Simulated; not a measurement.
# LaSe, a composed functional: a self-consistent calculation at fixed positions

Program: an electronic-structure code (development build), plane waves with its own PAW datasets. The cell is a known structure type with other elements put in, at an estimated volume. It was generated, and needn't be a real material.

## Input

Lengths are in Å, energies in eV and positions fractional. Keys for the starting density, mixing and convergence are left out.

```yaml
crystal:
  lattice:
    - [0.0, 2.982913, 2.982913]
    - [2.982913, 0.0, 2.982913]
    - [2.982913, 2.982913, 0.0]
  atoms:
    - { symbol: La, position: [0.0, 0.0, 0.0] }
    - { symbol: Se, position: [0.5, 0.5, 0.5] }
kpoints:
  mp_grid: { grid: [5, 5, 5], shift: [0.0, 0.0, 0.0] }
magnetization:
  spin_polarized: false
scf:
  occupations: { method: fermi_dirac }
  lower_state_search: "off"
hamiltonian:
  pseudopotentials: { kind: paw }
  xc: { exchange: rpbe, correlation: pbe }
basis:
  ecutwfc: 420
```

## Result

- Free energy: -11738.7016 eV per cell, -5869.3508 eV per atom (its zero depends on the PAW datasets)
- Energy extrapolated to zero smearing: -11738.6821 eV per cell
- Valence electrons: 27
- k-points at the start of the run: 10
- Spin: not polarised

Electrons near each atom are the smooth valence density's integral over a sphere (radii in Å: La 1.40, Se 1.40). The spheres may overlap, only waves up to 11 Å⁻¹ are summed, and the values aren't ionic charges.

| Atom | Electrons |
|---|---|
| La 1 | 8.28 |
| Se 2 | 15.28 |

Long-wave Fourier components of the smooth valence density, as its integral over the cell times exp(-iG·r), in electrons:

| h k l | d, Å | Re | Im |
|---|---|---|---|
| 0 0 1 | 3.444 | -6.91 | 0.00 |
| 0 1 0 | 3.444 | -6.91 | 0.00 |
| 1 0 0 | 3.444 | -6.91 | 0.00 |
| 1 1 1 | 3.444 | -6.91 | 0.00 |
| 0 1 1 | 2.983 | 14.8 | 0.00 |
| 1 0 1 | 2.983 | 14.8 | 0.00 |
| 1 1 0 | 2.983 | 14.8 | 0.00 |
| 0 1 -1 | 2.109 | 9.91 | 0.00 |
| 1 0 -1 | 2.109 | 9.91 | 0.00 |
| 1 1 2 | 2.109 | 9.91 | 0.00 |
| 1 2 1 | 2.109 | 9.91 | 0.00 |
| 1 -1 0 | 2.109 | 9.91 | 0.00 |
| 2 1 1 | 2.109 | 9.91 | 0.00 |
| 0 1 2 | 1.799 | -6.03 | 0.00 |

This state isn't known to be the ground state.
